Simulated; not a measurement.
# Sr4Pd4Ge2, r2SCAN: a self-consistent calculation at fixed positions

Program: an electronic-structure code (development build), plane waves with its own PAW datasets. The cell is a known structure type with other elements put in, then strained and with its atoms displaced. It was generated, and needn't be a real material.

## Input

Lengths are in Å, energies in eV and positions fractional. Keys for the starting density, mixing and convergence are left out.

```yaml
crystal:
  lattice:
    - [-5.272487, -0.050136, 3.026955]
    - [5.305577, 0.046723, 3.083975]
    - [0.089006, 7.756386, 3.051066]
  atoms:
    - { symbol: Sr, position: [0.317031, 0.661943, 0.094479] }
    - { symbol: Sr, position: [0.757587, 0.412888, 0.8996] }
    - { symbol: Sr, position: [0.402905, 0.560568, 0.600696] }
    - { symbol: Sr, position: [0.128779, 0.994579, 0.392154] }
    - { symbol: Pd, position: [0.768075, 0.087201, 0.239962] }
    - { symbol: Pd, position: [0.318423, 0.997699, 0.73683] }
    - { symbol: Pd, position: [0.819432, 0.010986, 0.729716] }
    - { symbol: Pd, position: [0.740997, 0.561314, 0.254179] }
    - { symbol: Ge, position: [0.011172, 0.980756, 0.99903] }
    - { symbol: Ge, position: [0.739753, 0.231628, 0.50751] }
kpoints:
  mp_grid: { grid: [4, 4, 3], shift: [0.0, 0.5, 0.5] }
magnetization:
  spin_polarized: false
scf:
  occupations: { method: fermi_dirac }
  lower_state_search: "off"
hamiltonian:
  pseudopotentials: { kind: paw }
  xc: r2scan
basis:
  ecutwfc: 500
```

## Result

- Free energy: -50776.4165 eV per cell, -5077.6416 eV per atom (its zero depends on the PAW datasets)
- Energy extrapolated to zero smearing: -50776.3770 eV per cell
- Valence electrons: 140
- k-points at the start of the run: 24
- Spin: not polarised

Electrons near each atom are the smooth valence density's integral over a sphere (radii in Å: Sr 1.40, Pd 1.40, Ge 1.40). The spheres may overlap, only waves up to 11 Å⁻¹ are summed, and the values aren't ionic charges.

| Atom | Electrons |
|---|---|
| Sr 1 | 8.02 |
| Sr 2 | 8.03 |
| Sr 3 | 8.03 |
| Sr 4 | 8.05 |
| Pd 5 | 17.33 |
| Pd 6 | 17.38 |
| Pd 7 | 17.39 |
| Pd 8 | 17.34 |
| Ge 9 | 12.98 |
| Ge 10 | 13.19 |

Long-wave Fourier components of the smooth valence density, as its integral over the cell times exp(-iG·r), in electrons:

| h k l | d, Å | Re | Im |
|---|---|---|---|
| 0 0 1 | 7.757 | -2.45 | 0.49 |
| 1 -1 0 | 5.288 | -0.51 | -0.52 |
| 0 1 1 | 5.042 | 3.66 | 34.6 |
| 0 1 0 | 5.016 | 33.7 | -8.34 |
| 1 0 0 | 5.003 | 8.75 | 33.2 |
| 1 0 1 | 4.971 | 32.9 | -10.7 |
| 1 -1 -1 | 4.407 | 10.3 | -0.37 |
| 1 -1 1 | 4.332 | 9.44 | -5.11 |
| 0 0 2 | 3.878 | -25.3 | -7.44 |
| 0 1 2 | 3.722 | -9.53 | -4.10 |
| 1 0 -1 | 3.709 | -9.23 | -0.96 |
| 0 1 -1 | 3.692 | -1.49 | -8.71 |
| 1 0 2 | 3.671 | 1.75 | -8.45 |
| 1 -1 -2 | 3.155 | -17.8 | -3.09 |

This state isn't known to be the ground state.
